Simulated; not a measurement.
# SbMn2Na3O5Ni, a composed functional: a self-consistent calculation at fixed positions

Program: an electronic-structure code (development build), plane waves with its own PAW datasets. The cell is a crystal's, with a point defect. It was generated, and needn't be a real material.

## Input

Lengths are in Å, energies in eV and positions fractional. Keys for the starting density, mixing and convergence are left out.

```yaml
crystal:
  lattice:
    - [2.76833, 4.883483, -0.017925]
    - [2.773147, -4.886272, 0.013963]
    - [1.879269, 0.017213, -5.49137]
  atoms:
    - { symbol: Sb, position: [0.960145, 0.967525, 0.005844] }
    - { symbol: Mn, position: [0.668347, 0.30593, 0.970089] }
    - { symbol: Mn, position: [0.376914, 0.698266, 0.973682] }
    - { symbol: Na, position: [0.488986, 0.541116, 0.521302] }
    - { symbol: Na, position: [0.88019, 0.160632, 0.533696] }
    - { symbol: Na, position: [0.166527, 0.855572, 0.505315] }
    - { symbol: O, position: [0.642725, 0.947719, 0.187303] }
    - { symbol: O, position: [0.083684, 0.342567, 0.810107] }
    - { symbol: O, position: [0.354286, 0.050356, 0.801364] }
    - { symbol: O, position: [0.983769, 0.643504, 0.236212] }
    - { symbol: O, position: [0.75424, 0.760071, 0.838051] }
    - { symbol: Ni, position: [0.247711, 0.23832, 0.18523] }
kpoints:
  mp_grid: { grid: [4, 4, 4], shift: [0.0, 0.5, 0.5] }
magnetization:
  spin_polarized: false
scf:
  occupations: { method: fermi_dirac }
  lower_state_search: "off"
hamiltonian:
  pseudopotentials: { kind: paw }
  xc: { exchange: { slater: 0.56, rpw86: 0.44 }, correlation: lyp }
basis:
  ecutwfc: 420
```

## Result

- Free energy: -27122.7020 eV per cell, -2260.2252 eV per atom (its zero depends on the PAW datasets)
- Energy extrapolated to zero smearing: -27122.5129 eV per cell
- Valence electrons: 120
- k-points at the start of the run: 32
- Spin: not polarised

Electrons near each atom are the smooth valence density's integral over a sphere (radii in Å: Sb 1.40, Mn 1.40, Na 1.40, O 0.95, Ni 1.38). The spheres may overlap, only waves up to 11 Å⁻¹ are summed, and the values aren't ionic charges.

| Atom | Electrons |
|---|---|
| Sb 1 | 14.81 |
| Mn 2 | 14.37 |
| Mn 3 | 14.61 |
| Na 4 | 8.46 |
| Na 5 | 8.56 |
| Na 6 | 8.58 |
| O 7 | 5.73 |
| O 8 | 5.71 |
| O 9 | 5.62 |
| O 10 | 5.53 |
| O 11 | 5.89 |
| Ni 12 | 18.12 |

Long-wave Fourier components of the smooth valence density, as its integral over the cell times exp(-iG·r), in electrons:

| h k l | d, Å | Re | Im |
|---|---|---|---|
| 0 0 1 | 5.490 | 30.3 | -3.57 |
| 1 -1 0 | 4.885 | 15.4 | 5.25 |
| 0 1 0 | 4.625 | 9.60 | -6.91 |
| 1 0 0 | 4.613 | 1.44 | -9.82 |
| 1 0 1 | 4.175 | -14.9 | -1.21 |
| 0 1 1 | 4.166 | -2.02 | -5.61 |
| 1 -1 1 | 3.661 | -0.56 | -7.95 |
| 1 -1 -1 | 3.638 | 4.80 | 10.2 |
| 0 1 -1 | 3.127 | 8.87 | -1.99 |
| 1 0 -1 | 3.116 | 3.09 | 5.29 |
| 1 -2 0 | 2.770 | 6.93 | 3.72 |
| 2 -1 0 | 2.762 | 4.26 | -11.5 |
| 0 0 2 | 2.745 | 20.3 | -2.75 |
| 1 1 1 | 2.735 | 4.21 | 16.8 |

This state isn't known to be the ground state.
